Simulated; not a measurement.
# CrSe, PBEsol +U: a self-consistent calculation at fixed positions

Program: an electronic-structure code (development build), plane waves with its own PAW datasets. The cell is a known structure type with other elements put in, at an estimated volume. It was generated, and needn't be a real material.

## Input

Lengths are in Å, energies in eV and positions fractional. Keys for the starting density, mixing and convergence are left out.

```yaml
crystal:
  lattice:
    - [0.0, 2.73491211, 2.73491211]
    - [2.73491211, 0.0, 2.73491211]
    - [2.73491211, 2.73491211, 0.0]
  atoms:
    - { symbol: Cr, position: [0.0, 0.0, 0.0], spin: 4.0 }
    - { symbol: Se, position: [0.5, 0.5, 0.5] }
kpoints:
  mp_grid: { grid: [6, 6, 6], shift: [0.0, 0.0, 0.0] }
magnetization:
  spin_polarized: true
scf:
  occupations: { method: fermi_dirac, width: 0.0873 }
hamiltonian:
  pseudopotentials: { kind: paw }
  xc: pbesol
  hubbard:
    projectors: all-electron-ortho-atomic
    sites: [{ species: Cr, l: d, u_eff: 3.78 }]
basis:
  ecutwfc: 420
```

## Result

- Free energy: -8772.2584 eV per cell, -4386.1292 eV per atom (its zero depends on the PAW datasets)
- Energy extrapolated to zero smearing: -8772.2475 eV per cell
- Valence electrons: 30
- k-points at the start of the run: 16
- Spin: collinear
- Total spin moment of the cell: about 4.0 μB

Electrons near each atom are the smooth valence density's integral over a sphere (radii in Å: Cr 1.40, Se 1.40). The spheres may overlap, only waves up to 11 Å⁻¹ are summed, and the values aren't ionic charges. The spin moments are the program's own, from other spheres that don't overlap.

| Atom | Electrons | Spin moment, μB |
|---|---|---|
| Cr 1 | 12.91 | 3.89 |
| Se 2 | 15.09 | -0.28 |

Eigenvalues of the Hubbard occupation matrices (spin up; spin down):

- Cr 1 3d: 0.78 0.78 0.99 0.99 0.99; 0.03 0.03 0.03 0.10 0.10

Long-wave Fourier components of the smooth valence density, as the integral over the cell of the density times exp(-iG·r), in electrons:

| h k l | d, Å | Re | Im |
|---|---|---|---|
| 1 1 1 | 3.158 | -1.56 | 0.00 |
| 0 0 1 | 3.158 | -1.56 | 0.00 |
| 0 1 0 | 3.158 | -1.56 | 0.00 |
| 1 0 0 | 3.158 | -1.56 | 0.00 |
| 0 1 1 | 2.735 | 19.0 | 0.00 |
| 1 0 1 | 2.735 | 19.0 | 0.00 |
| 1 1 0 | 2.735 | 19.0 | 0.00 |
| 0 1 -1 | 1.934 | 14.0 | 0.00 |
| 1 0 -1 | 1.934 | 14.0 | 0.00 |
| 1 1 2 | 1.934 | 14.0 | 0.00 |
| 1 2 1 | 1.934 | 14.0 | 0.00 |
| 1 -1 0 | 1.934 | 14.0 | 0.00 |
| 2 1 1 | 1.934 | 14.0 | 0.00 |
| 0 2 1 | 1.649 | -0.98 | 0.00 |

This state isn't known to be the ground state.
